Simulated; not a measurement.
# Ga2H2Ge2Ca2, PBE: a self-consistent calculation at fixed positions

Program: an electronic-structure code (development build), plane waves with its own PAW datasets. The cell is strained, with displaced atoms. It was generated, and needn't be a real material.

## Input

Lengths are in Å, energies in eV and positions fractional. Keys for the starting density, mixing and convergence are left out.

```yaml
crystal:
  lattice:
    - [2.180026, 3.531065, -4.995025]
    - [-2.139851, 3.571906, 0.047962]
    - [1.9933, 3.55133, 4.929457]
  atoms:
    - { symbol: Ga, position: [0.050221, 0.666439, 0.613648] }
    - { symbol: Ga, position: [0.54255, 0.67583, 0.109269] }
    - { symbol: H, position: [0.366195, 0.675657, 0.299087] }
    - { symbol: H, position: [0.871743, 0.655146, 0.796104] }
    - { symbol: Ge, position: [0.458625, 0.333567, 0.878043] }
    - { symbol: Ge, position: [0.948598, 0.33572, 0.373408] }
    - { symbol: Ca, position: [0.007473, 0.993234, 0.003853] }
    - { symbol: Ca, position: [0.499502, 0.000294, 0.502275] }
kpoints:
  mp_grid: { grid: [3, 5, 3], shift: [0.5, 0.0, 0.5] }
magnetization:
  spin_polarized: false
scf:
  occupations: { method: gaussian, width: 0.225 }
  lower_state_search: "off"
hamiltonian:
  pseudopotentials: { kind: paw }
  xc: pbe
basis:
  ecutwfc: 420
```

## Result

- Free energy: -19824.7500 eV per cell, -2478.0937 eV per atom (its zero depends on the PAW datasets)
- Energy extrapolated to zero smearing: -19824.7469 eV per cell
- Valence electrons: 76
- k-points at the start of the run: 23
- Spin: not polarised

Electrons near each atom are the smooth valence density's integral over a sphere (radii in Å: Ga 1.40, H 0.66, Ge 1.40, Ca 1.40). The spheres may overlap, only waves up to 11 Å⁻¹ are summed, and the values aren't ionic charges.

| Atom | Electrons |
|---|---|
| Ga 1 | 12.20 |
| Ga 2 | 12.22 |
| H 3 | 0.66 |
| H 4 | 0.66 |
| Ge 5 | 13.07 |
| Ge 6 | 13.05 |
| Ca 7 | 8.42 |
| Ca 8 | 8.41 |

Long-wave Fourier components of the smooth valence density, as its integral over the cell times exp(-iG·r), in electrons:

| h k l | d, Å | Re | Im |
|---|---|---|---|
| 1 0 0 | 5.922 | -0.35 | -0.21 |
| 0 0 1 | 5.753 | 0.44 | -0.10 |
| 1 0 -1 | 4.960 | -24.7 | 1.68 |
| 0 1 1 | 3.867 | 0.18 | 0.00 |
| 1 1 0 | 3.807 | 0.41 | -0.27 |
| 0 1 0 | 3.655 | -8.45 | 0.62 |
| 1 0 1 | 3.609 | -9.19 | -1.35 |
| 1 1 1 | 3.556 | -8.54 | -0.76 |
| 2 0 -1 | 3.041 | -0.24 | -0.87 |
| 1 -1 -1 | 2.993 | 12.3 | -2.38 |
| 1 0 -2 | 2.972 | -0.06 | -0.11 |
| 2 0 0 | 2.961 | 42.0 | 1.55 |
| 0 1 2 | 2.895 | 41.0 | -0.31 |
| 1 1 -1 | 2.895 | 40.8 | 0.43 |

This state isn't known to be the ground state.
